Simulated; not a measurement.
# Ba2S2, HSE06 with spin-orbit coupling: a self-consistent calculation at fixed positions

Program: an electronic-structure code (development build), plane waves with its own PAW datasets. The cell is strained, with displaced atoms. It was generated, and needn't be a real material.

## Input

Lengths are in Å, energies in eV and positions fractional. Keys for the starting density, mixing and convergence are left out.

```yaml
crystal:
  lattice:
    - [-3.378592, 6.493044, 3.249877]
    - [3.285399, -0.00049, 3.157664]
    - [3.272953, 3.187724, 0.011956]
  atoms:
    - { symbol: Ba, position: [0.045896, 0.975613, 0.005814] }
    - { symbol: Ba, position: [0.523863, 0.481657, 0.03302] }
    - { symbol: S, position: [0.236979, 0.82492, 0.409051] }
    - { symbol: S, position: [0.744995, 0.178047, 0.54534] }
kpoints:
  mp_grid: { grid: [1, 3, 3], shift: [0, 0, 0] }
magnetization:
  noncollinear: true
  spin_orbit: true
scf:
  occupations: { method: fermi_dirac, width: 0.1117 }
hamiltonian:
  pseudopotentials: { kind: paw_fr }
  xc: hse06
basis:
  ecutwfc: 420
```

## Result

The hybrid ran on the mesh above. Its free energy and density were then corrected to a 3×5×5 mesh, by adding the change that a PBE run showed between the two meshes.

- Free energy: -13718.4321 eV per cell, -3429.6080 eV per atom (its zero depends on the PAW datasets)
- Valence electrons: 32
- k-points at the start of the run: 5
- Spin: spinor wavefunctions, with every site's spin moment under 0.01 μB

Electrons near each atom are the smooth valence density's integral over a sphere (radii in Å: Ba 1.40, S 1.32). The spheres may overlap, only waves up to 11 Å⁻¹ are summed, and the values aren't ionic charges.

| Atom | Electrons |
|---|---|
| Ba 1 | 7.44 |
| Ba 2 | 7.36 |
| S 3 | 5.46 |
| S 4 | 5.32 |

Long-wave Fourier components of the smooth valence density, as its integral over the cell times exp(-iG·r), in electrons:

| h k l | d, Å | Re | Im |
|---|---|---|---|
| 1 0 0 | 7.576 | 0.05 | -1.02 |
| 0 1 1 | 3.934 | -0.26 | 1.03 |
| 1 0 1 | 3.850 | -3.31 | -0.50 |
| 0 1 0 | 3.823 | 3.49 | 0.17 |
| 2 0 0 | 3.788 | 1.22 | -4.98 |
| 1 1 1 | 3.717 | 2.05 | -3.37 |
| 1 -1 0 | 3.716 | 2.37 | -3.75 |
| 0 0 1 | 3.697 | 2.74 | -2.11 |
| 1 -1 -1 | 3.302 | 14.2 | -2.32 |
| 2 0 1 | 3.216 | 11.8 | -2.61 |
| 1 1 0 | 3.174 | 13.0 | -0.38 |
| 2 -1 0 | 2.998 | -3.17 | -1.22 |
| 1 0 -1 | 2.966 | 1.98 | -1.22 |
| 2 1 1 | 2.950 | -0.18 | -0.19 |

This state isn't known to be the ground state.
